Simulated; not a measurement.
# N2Ti2Br2, r2SCAN: a self-consistent calculation at fixed positions

Program: an electronic-structure code (development build), plane waves with its own PAW datasets. The cell is a known structure type with other elements put in, then strained and with its atoms displaced. It was generated, and needn't be a real material.

## Input

Lengths are in Å, energies in eV and positions fractional. Keys for the starting density, mixing and convergence are left out.

```yaml
crystal:
  lattice:
    - [3.773305, 0.037336, -0.016161]
    - [0.0333, 3.244995, -0.004945]
    - [-0.036723, -0.012599, 8.405306]
  atoms:
    - { symbol: "N", position: [0.981444, 0.987355, 0.986099] }
    - { symbol: "N", position: [0.497581, 0.4671, 0.03192] }
    - { symbol: Ti, position: [0.98217, 0.478274, 0.075407] }
    - { symbol: Ti, position: [0.513286, 0.920714, 0.906106] }
    - { symbol: Br, position: [0.02596, 0.960812, 0.30562] }
    - { symbol: Br, position: [0.476171, 0.544953, 0.689641] }
kpoints:
  mp_grid: { grid: [5, 6, 2], shift: [0.5, 0.5, 0.0] }
magnetization:
  spin_polarized: false
scf:
  occupations: { method: fermi_dirac }
  lower_state_search: "off"
hamiltonian:
  pseudopotentials: { kind: paw }
  xc: r2scan
basis:
  ecutwfc: 500
```

## Result

- Free energy: -11371.4252 eV per cell, -1895.2375 eV per atom (its zero depends on the PAW datasets)
- Energy extrapolated to zero smearing: -11371.4252 eV per cell
- Valence electrons: 48
- k-points at the start of the run: 30
- Spin: not polarised

Electrons near each atom are the smooth valence density's integral over a sphere (radii in Å: N 1.02, Ti 1.40, Br 1.40). The spheres may overlap, only waves up to 11 Å⁻¹ are summed, and the values aren't ionic charges.

| Atom | Electrons |
|---|---|
| N 1 | 5.35 |
| N 2 | 5.23 |
| Ti 3 | 12.67 |
| Ti 4 | 12.19 |
| Br 5 | 6.21 |
| Br 6 | 6.32 |

Long-wave Fourier components of the smooth valence density, as the integral over the cell of the density times exp(-iG·r), in electrons:

| h k l | d, Å | Re | Im |
|---|---|---|---|
| 0 0 1 | 8.405 | 24.0 | 0.41 |
| 0 0 2 | 4.202 | 9.97 | -0.04 |
| 1 0 0 | 3.773 | -0.06 | 0.84 |
| 1 0 -1 | 3.453 | 0.65 | 15.7 |
| 1 0 1 | 3.431 | 0.51 | -11.3 |
| 0 1 0 | 3.244 | -0.74 | 3.96 |
| 0 1 -1 | 3.030 | 1.74 | -1.42 |
| 0 1 1 | 3.024 | -3.61 | 3.57 |
| 1 0 -2 | 2.820 | 1.53 | 8.47 |
| 0 0 3 | 2.802 | 10.1 | -0.87 |
| 1 0 2 | 2.795 | 1.53 | -5.16 |
| 0 1 -2 | 2.572 | 2.36 | -15.0 |
| 0 1 2 | 2.565 | -5.07 | 14.0 |
| 1 1 0 | 2.485 | -2.06 | -2.91 |

This state isn't known to be the ground state.
